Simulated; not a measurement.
# Li8F7N, r2SCAN: a self-consistent calculation at fixed positions

Program: an electronic-structure code (development build), plane waves with its own PAW datasets. The cell is a crystal's, with a point defect. It was generated, and needn't be a real material.

## Input

Lengths are in Å, energies in eV and positions fractional. Keys for the starting density, mixing and convergence are left out.

```yaml
crystal:
  lattice:
    - [0.0, 4.08101792, 4.08101792]
    - [4.08101792, 0.0, 4.08101792]
    - [4.08101792, 4.08101792, 0.0]
  atoms:
    - { symbol: Li, position: [0.0, 0.0, 0.0] }
    - { symbol: Li, position: [0.998142824, 0.998142824, 0.501857176] }
    - { symbol: Li, position: [0.998142824, 0.501857176, 0.998142824] }
    - { symbol: Li, position: [0.998142824, 0.501857176, 0.501857176] }
    - { symbol: Li, position: [0.501857176, 0.998142824, 0.998142824] }
    - { symbol: Li, position: [0.501857176, 0.998142824, 0.501857176] }
    - { symbol: Li, position: [0.501857176, 0.501857176, 0.998142824] }
    - { symbol: Li, position: [0.5, 0.5, 0.5] }
    - { symbol: F, position: [0.25, 0.25, 0.25] }
    - { symbol: F, position: [0.25, 0.25, 0.75] }
    - { symbol: F, position: [0.25, 0.75, 0.25] }
    - { symbol: F, position: [0.25, 0.75, 0.75] }
    - { symbol: F, position: [0.75, 0.25, 0.25] }
    - { symbol: F, position: [0.75, 0.25, 0.75] }
    - { symbol: F, position: [0.75, 0.75, 0.25] }
    - { symbol: "N", position: [0.75, 0.75, 0.75], spin: 2.0 }
kpoints:
  mp_grid: { grid: [4, 4, 4], shift: [0.0, 0.0, 0.0] }
magnetization:
  spin_polarized: true
scf:
  occupations: { method: gaussian, width: 0.0368 }
hamiltonian:
  pseudopotentials: { kind: paw }
  xc: r2scan
basis:
  ecutwfc: 500
```

## Result

- Free energy: -7715.4164 eV per cell, -482.2135 eV per atom (its zero depends on the PAW datasets)
- Energy extrapolated to zero smearing: -7715.4164 eV per cell
- Valence electrons: 78
- k-points at the start of the run: 36 (the crystal's symmetry wasn't imposed)
- Spin: collinear
- Total spin moment of the cell: about 2.0 μB

Electrons near each atom are the smooth valence density's integral over a sphere (radii in Å: Li 1.40, F 0.96, N 1.02). The spheres may overlap, only waves up to 11 Å⁻¹ are summed, and the values aren't ionic charges. The spin moments are the program's own, from other spheres that don't overlap.

| Atom | Electrons | Spin moment, μB |
|---|---|---|
| Li 1 | 3.43 | 0.00 |
| Li 2 | 3.47 | 0.02 |
| Li 3 | 3.47 | 0.02 |
| Li 4 | 3.57 | -0.01 |
| Li 5 | 3.57 | -0.01 |
| Li 6 | 3.47 | 0.02 |
| Li 7 | 3.47 | 0.02 |
| Li 8 | 3.43 | 0.00 |
| F 9 | 6.77 | 0.00 |
| F 10 | 6.77 | 0.02 |
| F 11 | 6.77 | 0.02 |
| F 12 | 6.76 | 0.03 |
| F 13 | 6.76 | 0.03 |
| F 14 | 6.77 | 0.02 |
| F 15 | 6.77 | 0.02 |
| N 16 | 4.53 | 1.37 |

Long-wave Fourier components of the smooth valence density, as its integral over the cell times exp(-iG·r), in electrons:

| h k l | d, Å | Re | Im |
|---|---|---|---|
| 0 0 1 | 4.712 | 0.00 | -1.96 |
| 0 1 0 | 4.712 | 0.00 | -1.96 |
| 1 0 0 | 4.712 | 0.00 | -1.97 |
| 1 1 1 | 4.712 | 0.00 | 1.96 |
| 0 1 1 | 4.081 | 2.30 | 0.00 |
| 1 0 1 | 4.081 | 2.04 | 0.00 |
| 1 1 0 | 4.081 | 2.04 | 0.00 |
| 1 2 1 | 2.886 | -2.22 | 0.00 |
| 2 1 1 | 2.886 | -2.03 | 0.00 |
| 0 1 -1 | 2.886 | -2.03 | 0.00 |
| 1 0 -1 | 2.886 | -2.22 | 0.00 |
| 1 1 2 | 2.886 | -2.22 | 0.00 |
| 1 -1 0 | 2.886 | -2.22 | 0.00 |
| 0 1 2 | 2.461 | 0.00 | 2.39 |

This state isn't known to be the ground state.
